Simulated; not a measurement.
# Mn2Zn2As2, a composed functional: a self-consistent calculation at fixed positions

Program: an electronic-structure code (development build), plane waves with its own PAW datasets. The cell is a known structure type with other elements put in, then strained and with its atoms displaced. It was generated, and needn't be a real material.

## Input

Lengths are in Å, energies in eV and positions fractional. Keys for the starting density, mixing and convergence are left out.

```yaml
crystal:
  lattice:
    - [3.755132, -0.007388, 0.073601]
    - [-0.007388, 3.764199, -0.006898]
    - [0.128199, -0.012015, 6.718928]
  atoms:
    - { symbol: Mn, position: [0.984656, 0.48793, 0.373529] }
    - { symbol: Mn, position: [0.499114, 0.03354, 0.660185] }
    - { symbol: Zn, position: [0.002211, 0.99941, 0.992952] }
    - { symbol: Zn, position: [0.517991, 0.495144, 0.982539] }
    - { symbol: As, position: [0.977477, 0.49584, 0.717131] }
    - { symbol: As, position: [0.539642, 0.99666, 0.257396] }
kpoints:
  mp_grid: { grid: [5, 5, 3], shift: [0.5, 0.5, 0.0] }
magnetization:
  spin_polarized: false
scf:
  occupations: { method: fermi_dirac }
  lower_state_search: "off"
hamiltonian:
  pseudopotentials: { kind: paw }
  xc: { exchange: rpbe, correlation: pbe }
basis:
  ecutwfc: 420
```

## Result

- Free energy: -24176.6862 eV per cell, -4029.4477 eV per atom (its zero depends on the PAW datasets)
- Energy extrapolated to zero smearing: -24176.4960 eV per cell
- Valence electrons: 84
- k-points at the start of the run: 38
- Spin: not polarised

Electrons near each atom are the smooth valence density's integral over a sphere (radii in Å: Mn 1.40, Zn 1.40, As 1.40). The spheres may overlap, only waves up to 11 Å⁻¹ are summed, and the values aren't ionic charges.

| Atom | Electrons |
|---|---|
| Mn 1 | 14.31 |
| Mn 2 | 14.27 |
| Zn 3 | 11.50 |
| Zn 4 | 11.50 |
| As 5 | 14.36 |
| As 6 | 14.17 |

Long-wave Fourier components of the smooth valence density, as its integral over the cell times exp(-iG·r), in electrons:

| h k l | d, Å | Re | Im |
|---|---|---|---|
| 0 0 1 | 6.715 | 1.40 | 3.24 |
| 0 1 0 | 3.764 | -0.21 | -3.70 |
| 1 0 0 | 3.753 | 0.23 | 6.44 |
| 0 0 2 | 3.357 | -7.87 | 0.48 |
| 1 0 1 | 3.331 | -1.54 | 2.66 |
| 0 1 -1 | 3.288 | 1.81 | 6.35 |
| 0 1 1 | 3.279 | 5.60 | -3.06 |
| 1 0 -1 | 3.223 | -5.21 | -3.19 |
| 1 -1 0 | 2.663 | -21.4 | -2.17 |
| 1 1 0 | 2.653 | -21.2 | 0.13 |
| 1 0 2 | 2.552 | 3.76 | 9.72 |
| 0 1 -2 | 2.510 | -3.16 | 14.6 |
| 0 1 2 | 2.501 | -5.38 | -13.2 |
| 1 -1 1 | 2.501 | 33.3 | 0.10 |

This state isn't known to be the ground state.
